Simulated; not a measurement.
# Se2TlRb, r2SCAN with spin-orbit coupling: a self-consistent calculation at fixed positions

Program: an electronic-structure code (development build), plane waves with its own PAW datasets. The cell is a known structure type with other elements put in, at an estimated volume. It was generated, and needn't be a real material.

## Input

Lengths are in Å, energies in eV and positions fractional. Keys for the starting density, mixing and convergence are left out.

```yaml
crystal:
  lattice:
    - [4.260611, 0.0, 0.0]
    - [-2.130306, 3.689802, 0.0]
    - [0.0, -2.459864, 8.060167]
  atoms:
    - { symbol: Se, position: [0.2322, 0.4644, 0.6966] }
    - { symbol: Se, position: [0.7678, 0.5356, 0.3034] }
    - { symbol: Tl, position: [0.5, 0.0, 0.5] }
    - { symbol: Rb, position: [0.0, 0.0, 0.0] }
kpoints:
  mp_grid: { grid: [5, 5, 3], shift: [0.0, 0.5, 0.5] }
magnetization:
  noncollinear: true
  spin_orbit: true
scf:
  occupations: { method: fermi_dirac }
hamiltonian:
  pseudopotentials: { kind: paw_fr }
  xc: r2scan
basis:
  ecutwfc: 500
```

## Result

- Free energy: -25652.0388 eV per cell, -6413.0097 eV per atom (its zero depends on the PAW datasets)
- Energy extrapolated to zero smearing: -25652.0373 eV per cell
- Valence electrons: 54
- k-points at the start of the run: 24
- Spin: spinor wavefunctions, with every site's spin moment under 0.01 μB

Electrons near each atom are the smooth valence density's integral over a sphere (radii in Å: Se 1.40, Tl 1.40, Rb 1.40). The spheres may overlap, only waves up to 11 Å⁻¹ are summed, and the values aren't ionic charges.

| Atom | Electrons |
|---|---|
| Se 1 | 14.95 |
| Se 2 | 14.95 |
| Tl 3 | 11.08 |
| Rb 4 | 7.45 |

Long-wave Fourier components of the smooth valence density, as its integral over the cell times exp(-iG·r), in electrons:

| h k l | d, Å | Re | Im |
|---|---|---|---|
| 0 0 1 | 8.060 | -13.9 | 0.00 |
| 0 0 2 | 4.030 | -5.70 | 0.00 |
| 0 1 -1 | 3.648 | -0.33 | 0.00 |
| 1 0 0 | 3.648 | -0.33 | 0.00 |
| 1 -1 0 | 3.648 | -0.33 | 0.00 |
| 0 1 0 | 3.529 | -10.4 | 0.00 |
| 1 0 -1 | 3.529 | -10.4 | 0.00 |
| 1 -1 1 | 3.529 | -10.4 | 0.00 |
| 0 1 -2 | 3.150 | 32.0 | 0.00 |
| 1 0 1 | 3.150 | 32.0 | 0.00 |
| 1 -1 -1 | 3.150 | 32.0 | 0.00 |
| 0 1 1 | 2.933 | 8.69 | 0.00 |
| 1 0 -2 | 2.933 | 8.69 | 0.00 |
| 1 -1 2 | 2.933 | 8.69 | 0.00 |

This state isn't known to be the ground state.
